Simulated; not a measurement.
# O, PBE0: a self-consistent calculation at fixed positions

Program: an electronic-structure code (development build), plane waves with its own PAW datasets. The system is an isolated atom, molecule or cluster in a periodic box.

## Input

Lengths are in Å, energies in eV and positions fractional. Keys for the starting density, mixing and convergence are left out.

```yaml
crystal:
  lattice:
    - [10.966211, 0.0, 0.0]
    - [0.0, 10.656262, 0.0]
    - [0.0, 0.0, 10.881484]
  atoms:
    - { symbol: O, position: [0.5, 0.5, 0.5], spin: 2.0 }
kpoints:
  mp_grid: { grid: [1, 1, 1], shift: [0, 0, 0] }
magnetization:
  spin_polarized: true
scf:
  occupations: { method: gaussian, width: 0.0319 }
hamiltonian:
  pseudopotentials: { kind: paw }
  xc: pbe0
basis:
  ecutwfc: 420
```

## Result

- Free energy: -562.0497 eV per cell, -562.0497 eV per atom (its zero depends on the PAW datasets)
- Valence electrons: 6
- k-points at the start of the run: 1
- Spin: collinear
- Total spin moment of the cell: about 2.0 μB

Electrons near each atom are the smooth valence density's integral over a sphere (radii in Å: O 0.95). The spheres may overlap, only waves up to 11 Å⁻¹ are summed, and the values aren't ionic charges. The spin moments are the program's own, from other spheres that don't overlap.

| Atom | Electrons | Spin moment, μB |
|---|---|---|
| O 1 | 5.04 | 2.00 |

Long-wave Fourier components of the smooth valence density, as its integral over the cell times exp(-iG·r), in electrons:

| h k l | d, Å | Re | Im |
|---|---|---|---|
| 1 0 0 | 10.966 | -5.84 | 0.00 |
| 0 0 1 | 10.882 | -5.84 | 0.00 |
| 0 1 0 | 10.656 | -5.79 | 0.00 |
| 1 0 1 | 7.724 | 5.69 | 0.00 |
| 1 0 -1 | 7.724 | 5.69 | 0.00 |
| 1 1 0 | 7.642 | 5.64 | 0.00 |
| 1 -1 0 | 7.642 | 5.64 | 0.00 |
| 0 1 1 | 7.614 | 5.64 | 0.00 |
| 0 1 -1 | 7.614 | 5.64 | 0.00 |
| 1 1 1 | 6.254 | -5.49 | 0.00 |
| 1 1 -1 | 6.254 | -5.49 | 0.00 |
| 1 -1 1 | 6.254 | -5.49 | 0.00 |
| 1 -1 -1 | 6.254 | -5.49 | 0.00 |
| 2 0 0 | 5.483 | 5.40 | 0.00 |

This state isn't known to be the ground state.
